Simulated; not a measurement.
# Ta4O10, PBEsol: a self-consistent calculation at fixed positions

Program: an electronic-structure code (development build), plane waves with its own PAW datasets. The cell is strained, with displaced atoms. It was generated, and needn't be a real material.

## Input

Lengths are in Å, energies in eV and positions fractional. Keys for the starting density, mixing and convergence are left out.

```yaml
crystal:
  lattice:
    - [6.77114966, 2.22903851, 0.08660105]
    - [6.90496042, -2.58151409, -0.00940251]
    - [1.42449617, -0.14350967, -5.70629849]
  atoms:
    - { symbol: Ta, position: [0.3798671, 0.89707942, 0.73586172] }
    - { symbol: Ta, position: [0.09258019, 0.61862787, 0.75783369] }
    - { symbol: Ta, position: [0.60007899, 0.11864527, 0.26013854] }
    - { symbol: Ta, position: [0.89040308, 0.39030861, 0.25279086] }
    - { symbol: O, position: [0.11914855, 0.89205694, 0.74756955] }
    - { symbol: O, position: [0.88493423, 0.10575876, 0.2570327] }
    - { symbol: O, position: [0.44535736, 0.33918233, 0.00918383] }
    - { symbol: O, position: [0.67982272, 0.54926149, 0.4878535] }
    - { symbol: O, position: [0.57882083, 0.65577315, 0.97986987] }
    - { symbol: O, position: [0.33114396, 0.44163957, 0.52055655] }
    - { symbol: O, position: [0.72751269, 0.86929658, 0.65875452] }
    - { symbol: O, position: [0.11911255, 0.27685847, 0.85954551] }
    - { symbol: O, position: [0.29480098, 0.10533807, 0.36353256] }
    - { symbol: O, position: [0.87210503, 0.73911234, 0.15714621] }
kpoints:
  mp_grid: { grid: [4, 4, 3], shift: [0.0, 0.0, 0.0] }
magnetization:
  spin_polarized: false
scf:
  occupations: { method: fermi_dirac, width: 0.0235 }
  lower_state_search: "off"
hamiltonian:
  pseudopotentials: { kind: paw }
  xc: pbesol
basis:
  ecutwfc: 420
```

## Result

- Free energy: -44844.7790 eV per cell, -3203.1985 eV per atom (its zero depends on the PAW datasets)
- Energy extrapolated to zero smearing: -44844.7790 eV per cell
- Valence electrons: 112
- k-points at the start of the run: 26
- Spin: not polarised

Electrons near each atom are the smooth valence density's integral over a sphere (radii in Å: Ta 1.40, O 0.95). The spheres may overlap, only waves up to 11 Å⁻¹ are summed, and the values aren't ionic charges.

| Atom | Electrons |
|---|---|
| Ta 1 | 12.06 |
| Ta 2 | 12.17 |
| Ta 3 | 12.19 |
| Ta 4 | 12.10 |
| O 5 | 5.70 |
| O 6 | 5.66 |
| O 7 | 5.90 |
| O 8 | 5.93 |
| O 9 | 5.86 |
| O 10 | 5.83 |
| O 11 | 5.82 |
| O 12 | 5.65 |
| O 13 | 5.74 |
| O 14 | 5.66 |

Long-wave Fourier components of the smooth valence density, as its integral over the cell times exp(-iG·r), in electrons:

| h k l | d, Å | Re | Im |
|---|---|---|---|
| 1 1 0 | 6.639 | -12.0 | -0.21 |
| 0 0 1 | 5.711 | -1.54 | 0.78 |
| 1 1 1 | 4.942 | 1.51 | 0.53 |
| 0 1 0 | 4.580 | -0.59 | 0.05 |
| 1 0 0 | 4.456 | -0.60 | 1.05 |
| 1 1 -1 | 3.900 | -0.83 | 1.30 |
| 0 1 1 | 3.799 | -27.1 | -0.06 |
| 1 0 1 | 3.588 | 25.4 | 1.56 |
| 1 0 -1 | 3.442 | -21.3 | -0.36 |
| 0 1 -1 | 3.383 | 20.3 | 0.38 |
| 1 2 0 | 3.326 | 2.48 | -1.01 |
| 2 2 0 | 3.320 | -29.5 | 0.01 |
| 2 2 1 | 3.217 | 1.89 | 0.65 |
| 2 1 0 | 3.188 | 2.34 | -0.67 |

This state isn't known to be the ground state.
